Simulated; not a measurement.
# O6Ge2Cu2, PBE: a self-consistent calculation at fixed positions

Program: an electronic-structure code (development build), plane waves with its own PAW datasets. The cell is strained, with displaced atoms. It was generated, and needn't be a real material.

## Input

Lengths are in Å, energies in eV and positions fractional. Keys for the starting density, mixing and convergence are left out.

```yaml
crystal:
  lattice:
    - [4.719582, -0.019764, 0.020317]
    - [-0.034819, 8.268899, 0.034382]
    - [0.012458, 0.011967, 2.906229]
  atoms:
    - { symbol: O, position: [0.308845, 0.074284, 0.507333] }
    - { symbol: O, position: [0.732609, 0.913052, 0.560535] }
    - { symbol: O, position: [0.316368, 0.423211, 0.452911] }
    - { symbol: O, position: [0.732744, 0.570841, 0.500836] }
    - { symbol: Ge, position: [0.068679, 0.230737, 0.491899] }
    - { symbol: Ge, position: [0.922736, 0.769593, 0.472663] }
    - { symbol: O, position: [0.855525, 0.257527, 0.008779] }
    - { symbol: O, position: [0.130274, 0.757243, 0.970307] }
    - { symbol: Cu, position: [0.544208, 0.999239, 0.028586] }
    - { symbol: Cu, position: [0.457739, 0.508283, 0.039519] }
kpoints:
  mp_grid: { grid: [4, 2, 6], shift: [0.0, 0.5, 0.0] }
magnetization:
  spin_polarized: false
scf:
  occupations: { method: fermi_dirac }
  lower_state_search: "off"
hamiltonian:
  pseudopotentials: { kind: paw }
  xc: pbe
basis:
  ecutwfc: 420
```

## Result

- Free energy: -25237.3601 eV per cell, -2523.7360 eV per atom (its zero depends on the PAW datasets)
- Energy extrapolated to zero smearing: -25237.2922 eV per cell
- Valence electrons: 102
- k-points at the start of the run: 24
- Spin: not polarised

Electrons near each atom are the smooth valence density's integral over a sphere (radii in Å: O 0.95, Ge 1.40, Cu 1.40). The spheres may overlap, only waves up to 11 Å⁻¹ are summed, and the values aren't ionic charges.

| Atom | Electrons |
|---|---|
| O 1 | 5.79 |
| O 2 | 6.09 |
| O 3 | 5.95 |
| O 4 | 5.65 |
| Ge 5 | 14.50 |
| Ge 6 | 15.79 |
| O 7 | 5.76 |
| O 8 | 5.83 |
| Cu 9 | 19.52 |
| Cu 10 | 20.13 |

Long-wave Fourier components of the smooth valence density, as the integral over the cell of the density times exp(-iG·r), in electrons:

| h k l | d, Å | Re | Im |
|---|---|---|---|
| 0 1 0 | 8.268 | 2.91 | 1.26 |
| 1 0 0 | 4.719 | -9.92 | 1.84 |
| 0 2 0 | 4.134 | 12.4 | 0.16 |
| 1 -1 0 | 4.114 | 13.4 | 7.42 |
| 1 1 0 | 4.084 | -8.26 | 8.48 |
| 1 -2 0 | 3.123 | -50.4 | -2.05 |
| 1 2 0 | 3.097 | -56.3 | 1.15 |
| 0 0 1 | 2.906 | 1.04 | -6.96 |
| 0 3 0 | 2.756 | -7.35 | 2.35 |
| 0 1 1 | 2.749 | -2.75 | 4.08 |
| 0 1 -1 | 2.735 | -0.57 | -2.57 |
| 1 0 1 | 2.484 | -32.5 | 3.98 |
| 1 0 -1 | 2.465 | -29.7 | -4.63 |
| 1 -3 0 | 2.389 | 6.83 | 6.31 |

This state isn't known to be the ground state.
